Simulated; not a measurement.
# Nb2Ge2La, r2SCAN with spin-orbit coupling: a self-consistent calculation at fixed positions

Program: an electronic-structure code (development build), plane waves with its own PAW datasets. The cell is a known structure type with other elements put in, at an estimated volume. It was generated, and needn't be a real material.

## Input

Lengths are in Å, energies in eV and positions fractional. Keys for the starting density, mixing and convergence are left out.

```yaml
crystal:
  lattice:
    - [0.0, 4.301831, 0.0]
    - [4.301831, 0.0, 0.0]
    - [2.150915, 2.150915, -5.594579]
  atoms:
    - { symbol: Nb, position: [0.75, 0.25, 0.5], spin: 1, spin_axis: [0.33777, 0.33777, -0.87854] }
    - { symbol: Nb, position: [0.25, 0.75, 0.5], spin: 1, spin_axis: [0.33777, 0.33777, -0.87854] }
    - { symbol: Ge, position: [0.381, 0.381, 0.238] }
    - { symbol: Ge, position: [0.619, 0.619, 0.762] }
    - { symbol: La, position: [0.0, 0.0, 0.0] }
kpoints:
  mp_grid: { grid: [5, 5, 3], shift: [0.0, 0.0, 0.5] }
magnetization:
  noncollinear: true
  spin_orbit: true
scf:
  occupations: { method: fermi_dirac }
hamiltonian:
  pseudopotentials: { kind: paw_fr }
  xc: r2scan
basis:
  ecutwfc: 500
```

## Result

- Free energy: -23970.3056 eV per cell, -4794.0611 eV per atom (its zero depends on the PAW datasets)
- Energy extrapolated to zero smearing: -23970.2571 eV per cell
- Valence electrons: 65
- k-points at the start of the run: 24
- Spin: spinor wavefunctions, with every site's spin moment under 0.01 μB

Electrons near each atom are the smooth valence density's integral over a sphere (radii in Å: Nb 1.40, Ge 1.40, La 1.40). The spheres may overlap, only waves up to 11 Å⁻¹ are summed, and the values aren't ionic charges.

| Atom | Electrons |
|---|---|
| Nb 1 | 11.43 |
| Nb 2 | 11.43 |
| Ge 3 | 13.41 |
| Ge 4 | 13.41 |
| La 5 | 8.18 |

Long-wave Fourier components of the smooth valence density, as its integral over the cell times exp(-iG·r), in electrons:

| h k l | d, Å | Re | Im |
|---|---|---|---|
| 0 0 1 | 5.595 | -11.5 | 0.00 |
| 0 1 0 | 4.015 | -10.5 | 0.00 |
| 1 0 0 | 4.015 | -10.5 | 0.00 |
| 0 1 1 | 4.015 | -10.5 | 0.00 |
| 1 0 1 | 4.015 | -10.5 | 0.00 |
| 1 -1 0 | 3.042 | 9.94 | 0.00 |
| 1 1 1 | 3.042 | 9.95 | 0.00 |
| 0 1 -1 | 2.818 | 15.2 | 0.00 |
| 1 0 -1 | 2.818 | 15.2 | 0.00 |
| 0 1 2 | 2.818 | 15.2 | 0.00 |
| 1 0 2 | 2.818 | 15.2 | 0.00 |
| 0 0 2 | 2.797 | -2.64 | 0.00 |
| 1 1 0 | 2.672 | 16.2 | 0.00 |
| 1 -1 1 | 2.672 | 16.2 | 0.00 |

This state isn't known to be the ground state.
